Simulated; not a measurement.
# Zn2Te2N4H8, PBE: a self-consistent calculation at fixed positions

Program: an electronic-structure code (development build), plane waves with its own PAW datasets. The cell comes from a database entry, at a slightly scaled volume.

## Input

Lengths are in Å, energies in eV and positions fractional. Keys for the starting density, mixing and convergence are left out.

```yaml
crystal:
  lattice:
    - [4.258328, 0.0, 0.0]
    - [0.0, 6.96479, 0.0]
    - [-1.143088, 0.0, 7.276353]
  atoms:
    - { symbol: Zn, position: [0.7668, 0.9555, 0.5505] }
    - { symbol: Zn, position: [0.2332, 0.4555, 0.4495] }
    - { symbol: Te, position: [0.78305, 0.3284, 0.62736] }
    - { symbol: Te, position: [0.21695, 0.8284, 0.37264] }
    - { symbol: "N", position: [0.831, 0.836, 0.8168] }
    - { symbol: "N", position: [0.169, 0.336, 0.1832] }
    - { symbol: H, position: [0.812, 0.689093, 0.805491] }
    - { symbol: H, position: [0.188, 0.189093, 0.194509] }
    - { symbol: H, position: [0.057964, 0.866337, 0.880531] }
    - { symbol: H, position: [0.942036, 0.366337, 0.119469] }
    - { symbol: "N", position: [0.606, 0.904, 0.9323] }
    - { symbol: "N", position: [0.394, 0.404, 0.0677] }
    - { symbol: H, position: [0.602, 0.0404, 0.9186] }
    - { symbol: H, position: [0.398, 0.5404, 0.0814] }
    - { symbol: H, position: [0.7532, 0.8815, 0.0581] }
    - { symbol: H, position: [0.2468, 0.3815, 0.9419] }
kpoints:
  mp_grid: { grid: [4, 3, 3], shift: [0.5, 0.5, 0.5] }
magnetization:
  spin_polarized: false
scf:
  occupations: { method: fermi_dirac }
  lower_state_search: "off"
hamiltonian:
  pseudopotentials: { kind: paw }
  xc: pbe
basis:
  ecutwfc: 420
```

## Result

- Free energy: -22263.5960 eV per cell, -1391.4748 eV per atom (its zero depends on the PAW datasets)
- Energy extrapolated to zero smearing: -22263.5960 eV per cell
- Valence electrons: 84
- k-points at the start of the run: 12
- Spin: not polarised

Electrons near each atom are the smooth valence density's integral over a sphere (radii in Å: Zn 1.40, Te 1.40, N 1.02, H 0.66). The spheres may overlap, only waves up to 11 Å⁻¹ are summed, and the values aren't ionic charges.

| Atom | Electrons |
|---|---|
| Zn 1 | 11.31 |
| Zn 2 | 11.31 |
| Te 3 | 14.21 |
| Te 4 | 14.21 |
| N 5 | 5.48 |
| N 6 | 5.48 |
| H 7 | 0.94 |
| H 8 | 0.94 |
| H 9 | 0.94 |
| H 10 | 0.94 |
| N 11 | 5.49 |
| N 12 | 5.49 |
| H 13 | 1.10 |
| H 14 | 1.10 |
| H 15 | 0.92 |
| H 16 | 0.92 |

Long-wave Fourier components of the smooth valence density, as its integral over the cell times exp(-iG·r), in electrons:

| h k l | d, Å | Re | Im |
|---|---|---|---|
| 0 0 1 | 7.276 | -23.9 | 0.00 |
| 0 1 1 | 5.031 | 4.25 | 4.89 |
| 0 1 -1 | 5.031 | -4.25 | -4.89 |
| 1 0 0 | 4.207 | 5.18 | 0.00 |
| 1 0 -1 | 3.915 | 21.7 | 0.00 |
| 0 0 2 | 3.638 | 15.0 | 0.00 |
| 1 1 0 | 3.601 | 4.05 | 15.7 |
| 1 -1 0 | 3.601 | -4.05 | 15.7 |
| 0 2 0 | 3.482 | 2.88 | 42.1 |
| 1 0 1 | 3.419 | -37.3 | 0.00 |
| 1 1 -1 | 3.413 | -13.1 | -2.43 |
| 1 -1 -1 | 3.413 | 13.1 | -2.43 |
| 0 1 2 | 3.225 | -23.1 | 7.50 |
| 0 1 -2 | 3.225 | 23.1 | -7.50 |

This state isn't known to be the ground state.
